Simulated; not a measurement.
# Br6Ag2Cu2, r2SCAN: a self-consistent calculation at fixed positions

Program: an electronic-structure code (development build), plane waves with its own PAW datasets. The cell is a known structure type with other elements put in, at an estimated volume. It was generated, and needn't be a real material.

## Input

Lengths are in Å, energies in eV and positions fractional. Keys for the starting density, mixing and convergence are left out.

```yaml
crystal:
  lattice:
    - [0.0, 6.851383, 0.0]
    - [2.99622, -3.425692, 5.20025]
    - [5.063118, 3.425692, -5.20025]
  atoms:
    - { symbol: Br, position: [0.2923, 0.2137, 0.6291] }
    - { symbol: Br, position: [0.7077, 0.7863, 0.3709] }
    - { symbol: Ag, position: [0.0, 0.0, 0.0] }
    - { symbol: Cu, position: [0.7662, 0.278, 0.7456] }
    - { symbol: Cu, position: [0.2338, 0.722, 0.2544] }
    - { symbol: Ag, position: [0.5, 0.5, 0.5] }
    - { symbol: Br, position: [0.2797, 0.2502, 0.1638] }
    - { symbol: Br, position: [0.1933, 0.7498, 0.8362] }
    - { symbol: Br, position: [0.7203, 0.7498, 0.8362] }
    - { symbol: Br, position: [0.8067, 0.2502, 0.1638] }
kpoints:
  mp_grid: { grid: [3, 3, 3], shift: [0.0, 0.5, 0.0] }
magnetization:
  spin_polarized: false
scf:
  occupations: { method: fermi_dirac, width: 0.05 }
  lower_state_search: "off"
hamiltonian:
  pseudopotentials: { kind: paw }
  xc: r2scan
basis:
  ecutwfc: 500
```

## Result

- Free energy: -45224.4111 eV per cell, -4522.4411 eV per atom (its zero depends on the PAW datasets)
- Energy extrapolated to zero smearing: -45224.4111 eV per cell
- Valence electrons: 118
- k-points at the start of the run: 10
- Spin: not polarised

Electrons near each atom are the smooth valence density's integral over a sphere (radii in Å: Br 1.40, Ag 1.40, Cu 1.40). The spheres may overlap, only waves up to 11 Å⁻¹ are summed, and the values aren't ionic charges.

| Atom | Electrons |
|---|---|
| Br 1 | 6.33 |
| Br 2 | 6.33 |
| Ag 3 | 18.57 |
| Cu 4 | 17.70 |
| Cu 5 | 17.70 |
| Ag 6 | 18.54 |
| Br 7 | 6.17 |
| Br 8 | 6.17 |
| Br 9 | 6.17 |
| Br 10 | 6.17 |

Long-wave Fourier components of the smooth valence density, as its integral over the cell times exp(-iG·r), in electrons:

| h k l | d, Å | Re | Im |
|---|---|---|---|
| 0 0 1 | 6.983 | 3.00 | 0.00 |
| 0 1 0 | 5.774 | -3.67 | 0.00 |
| 1 -1 1 | 5.721 | 2.34 | 0.00 |
| 1 0 0 | 5.721 | 2.34 | 0.00 |
| 0 1 -1 | 5.200 | 7.87 | 0.00 |
| 1 0 1 | 5.177 | 8.18 | 0.00 |
| 1 -1 0 | 5.177 | 8.18 | 0.00 |
| 0 1 1 | 3.952 | 51.2 | 0.00 |
| 1 -1 2 | 3.928 | 57.7 | 0.00 |
| 1 0 -1 | 3.928 | 57.7 | 0.00 |
| 0 0 2 | 3.492 | -10.2 | 0.00 |
| 1 1 0 | 3.455 | 49.3 | 0.00 |
| 1 -2 1 | 3.455 | 49.3 | 0.00 |
| 0 1 -2 | 3.430 | 26.2 | 0.00 |

This state isn't known to be the ground state.
